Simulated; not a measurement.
# S4Te4, a composed functional: a self-consistent calculation at fixed positions

Program: an electronic-structure code (development build), plane waves with its own PAW datasets. The cell is a known structure type with other elements put in, at an estimated volume. It was generated, and needn't be a real material.

## Input

Lengths are in Å, energies in eV and positions fractional. Keys for the starting density, mixing and convergence are left out.

```yaml
crystal:
  lattice:
    - [0.0, 3.757136, 0.0]
    - [6.910093, -1.878568, 0.0]
    - [-0.259936, 1.878568, -8.484308]
  atoms:
    - { symbol: S, position: [0.65374, 0.12497, 0.81749] }
    - { symbol: S, position: [0.34626, 0.87503, 0.18251] }
    - { symbol: Te, position: [0.92917, 0.69017, 0.83183] }
    - { symbol: Te, position: [0.07083, 0.30983, 0.16817] }
    - { symbol: S, position: [0.11073, 0.77307, 0.55161] }
    - { symbol: S, position: [0.88927, 0.22693, 0.44839] }
    - { symbol: Te, position: [0.30659, 0.42726, 0.81408] }
    - { symbol: Te, position: [0.69341, 0.57274, 0.18592] }
kpoints:
  mp_grid: { grid: [3, 2, 1], shift: [0, 0, 0] }
magnetization:
  spin_polarized: false
scf:
  occupations: { method: fermi_dirac, width: 0.0285 }
hamiltonian:
  pseudopotentials: { kind: paw }
  xc: { exchange: pbe, correlation: pbe, exx: { coeff: 0.218 } }
basis:
  ecutwfc: 420
```

## Result

The hybrid ran on the mesh above. Its free energy and density were then corrected to a 5×3×2 mesh, by adding the change that a PBE run showed between the two meshes.

- Free energy: -31535.2107 eV per cell, -3941.9013 eV per atom (its zero depends on the PAW datasets)
- Valence electrons: 88
- k-points at the start of the run: 4
- Spin: not polarised

Electrons near each atom are the smooth valence density's integral over a sphere (radii in Å: S 1.32, Te 1.40). The spheres may overlap, only waves up to 11 Å⁻¹ are summed, and the values aren't ionic charges.

| Atom | Electrons |
|---|---|
| S 1 | 5.00 |
| S 2 | 5.00 |
| Te 3 | 14.18 |
| Te 4 | 14.18 |
| S 5 | 4.98 |
| S 6 | 4.98 |
| Te 7 | 14.13 |
| Te 8 | 14.13 |

Long-wave Fourier components of the smooth valence density, as its integral over the cell times exp(-iG·r), in electrons:

| h k l | d, Å | Re | Im |
|---|---|---|---|
| 0 0 1 | 8.484 | 20.0 | 0.00 |
| 0 1 0 | 6.907 | -26.8 | 0.00 |
| 0 1 -1 | 5.439 | -5.01 | 0.00 |
| 0 1 1 | 5.278 | -19.8 | 0.00 |
| 0 0 2 | 4.242 | -27.2 | 0.00 |
| 0 1 -2 | 3.665 | 17.7 | 0.00 |
| 0 1 2 | 3.566 | 12.2 | 0.00 |
| 1 0 0 | 3.551 | 13.0 | 0.00 |
| 1 -1 1 | 3.551 | 13.0 | 0.00 |
| 1 0 1 | 3.540 | 7.05 | 0.00 |
| 1 -1 0 | 3.540 | 7.06 | 0.00 |
| 0 2 0 | 3.453 | -8.32 | 0.00 |
| 0 2 -1 | 3.233 | 0.61 | 0.00 |
| 0 2 1 | 3.165 | 4.72 | 0.00 |

This state isn't known to be the ground state.
